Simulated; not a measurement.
# H8Hf4, PBE: a self-consistent calculation at fixed positions

Program: an electronic-structure code (development build), plane waves with its own PAW datasets. The cell is strained, with displaced atoms. It was generated, and needn't be a real material.

## Input

Lengths are in Å, energies in eV and positions fractional. Keys for the starting density, mixing and convergence are left out.

```yaml
crystal:
  lattice:
    - [-3.450443, -0.010302, 4.300662]
    - [3.451483, 0.010297, 4.301491]
    - [0.010299, 3.49933, -2.0e-06]
  atoms:
    - { symbol: H, position: [0.12457, 0.115945, 0.472769] }
    - { symbol: H, position: [0.152748, 0.621172, 0.00979] }
    - { symbol: H, position: [0.644538, 0.125927, 0.030964] }
    - { symbol: H, position: [0.639956, 0.631584, 0.538664] }
    - { symbol: H, position: [0.38287, 0.347157, 0.505942] }
    - { symbol: H, position: [0.343466, 0.838225, 0.97769] }
    - { symbol: H, position: [0.865335, 0.390106, 0.036016] }
    - { symbol: H, position: [0.884091, 0.884083, 0.514263] }
    - { symbol: Hf, position: [0.956498, 0.029257, 0.965659] }
    - { symbol: Hf, position: [0.990358, 0.516579, 0.50928] }
    - { symbol: Hf, position: [0.539724, 0.986872, 0.545052] }
    - { symbol: Hf, position: [0.543595, 0.480041, 0.97916] }
kpoints:
  mp_grid: { grid: [4, 4, 5], shift: [0.0, 0.0, 0.0] }
magnetization:
  spin_polarized: false
scf:
  occupations: { method: fermi_dirac }
  lower_state_search: "off"
hamiltonian:
  pseudopotentials: { kind: paw }
  xc: pbe
basis:
  ecutwfc: 420
```

## Result

- Free energy: -63015.3814 eV per cell, -5251.2818 eV per atom (its zero depends on the PAW datasets)
- Energy extrapolated to zero smearing: -63015.3262 eV per cell
- Valence electrons: 112
- k-points at the start of the run: 42
- Spin: not polarised

Electrons near each atom are the smooth valence density's integral over a sphere (radii in Å: H 0.66, Hf 1.40). The spheres may overlap, only waves up to 11 Å⁻¹ are summed, and the values aren't ionic charges.

| Atom | Electrons |
|---|---|
| H 1 | 0.70 |
| H 2 | 0.69 |
| H 3 | 0.85 |
| H 4 | 0.80 |
| H 5 | 0.71 |
| H 6 | 0.68 |
| H 7 | 0.82 |
| H 8 | 0.81 |
| Hf 9 | 24.40 |
| Hf 10 | 24.17 |
| Hf 11 | 24.25 |
| Hf 12 | 24.32 |

Long-wave Fourier components of the smooth valence density, as its integral over the cell times exp(-iG·r), in electrons:

| h k l | d, Å | Re | Im |
|---|---|---|---|
| 0 1 0 | 5.384 | -0.16 | -2.66 |
| 1 0 0 | 5.383 | 0.79 | 19.2 |
| 1 1 0 | 4.301 | 0.51 | 3.24 |
| 0 0 1 | 3.499 | 0.23 | 13.0 |
| 1 -1 0 | 3.451 | -2.12 | 4.01 |
| 0 1 1 | 2.940 | -0.14 | -2.99 |
| 1 0 -1 | 2.940 | 1.51 | 6.46 |
| 0 1 -1 | 2.928 | -0.14 | -13.2 |
| 1 0 1 | 2.928 | -4.25 | 1.35 |
| 1 1 -1 | 2.714 | 64.3 | -4.38 |
| 1 1 1 | 2.714 | 62.7 | -4.06 |
| 0 2 0 | 2.692 | 61.8 | -2.60 |
| 2 0 0 | 2.691 | 56.6 | -5.73 |
| 1 2 0 | 2.648 | 0.41 | -1.64 |

This state isn't known to be the ground state.
